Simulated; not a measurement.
# HfNi2Sn, PBE: a self-consistent calculation at fixed positions

Program: an electronic-structure code (development build), plane waves with its own PAW datasets. The cell is disordered. It was generated, and needn't be a real material.

## Input

Lengths are in Å, energies in eV and positions fractional. Keys for the starting density, mixing and convergence are left out.

```yaml
crystal:
  lattice:
    - [4.116962, -0.154462, -0.396925]
    - [-0.188149, 3.862101, 0.15329]
    - [-0.638809, 0.349817, 4.272853]
  atoms:
    - { symbol: Hf, position: [0.665684, 0.033379, 0.390984] }
    - { symbol: Ni, position: [0.190348, 0.740419, 0.61772] }
    - { symbol: Ni, position: [0.422243, 0.253653, 0.820075] }
    - { symbol: Sn, position: [0.954673, 0.561275, 0.067766] }
kpoints:
  mp_grid: { grid: [5, 5, 4], shift: [0.5, 0.5, 0.0] }
magnetization:
  spin_polarized: false
scf:
  occupations: { method: fermi_dirac }
  lower_state_search: "off"
hamiltonian:
  pseudopotentials: { kind: paw }
  xc: pbe
basis:
  ecutwfc: 420
```

## Result

- Free energy: -33424.3862 eV per cell, -8356.0965 eV per atom (its zero depends on the PAW datasets)
- Energy extrapolated to zero smearing: -33424.3309 eV per cell
- Valence electrons: 76
- k-points at the start of the run: 51
- Spin: not polarised

Electrons near each atom are the smooth valence density's integral over a sphere (radii in Å: Hf 1.40, Ni 1.38, Sn 1.40). The spheres may overlap, only waves up to 11 Å⁻¹ are summed, and the values aren't ionic charges.

| Atom | Electrons |
|---|---|
| Hf 1 | 24.15 |
| Ni 2 | 18.24 |
| Ni 3 | 18.03 |
| Sn 4 | 12.56 |

Long-wave Fourier components of the smooth valence density, as the integral over the cell of the density times exp(-iG·r), in electrons:

| h k l | d, Å | Re | Im |
|---|---|---|---|
| 0 0 1 | 4.178 | -11.5 | 7.08 |
| 1 0 0 | 4.006 | -8.49 | -1.00 |
| 0 1 0 | 3.831 | 9.21 | -0.50 |
| 1 0 -1 | 3.307 | -20.4 | 2.42 |
| 0 1 1 | 2.990 | -17.4 | -18.7 |
| 1 -1 0 | 2.857 | -23.6 | -8.26 |
| 1 -1 -1 | 2.691 | -3.65 | -21.8 |
| 1 1 0 | 2.689 | -6.43 | 32.9 |
| 0 1 -1 | 2.683 | -19.9 | -2.07 |
| 1 0 1 | 2.602 | 26.8 | -7.25 |
| 1 1 -1 | 2.350 | -8.35 | -17.0 |
| 1 1 1 | 2.181 | -15.5 | -1.20 |
| 1 -1 1 | 2.125 | 28.2 | -6.98 |
| 0 0 2 | 2.089 | 0.33 | 5.96 |

This state isn't known to be the ground state. Spin polarisation was switched off, and a magnetic state may lie much lower.
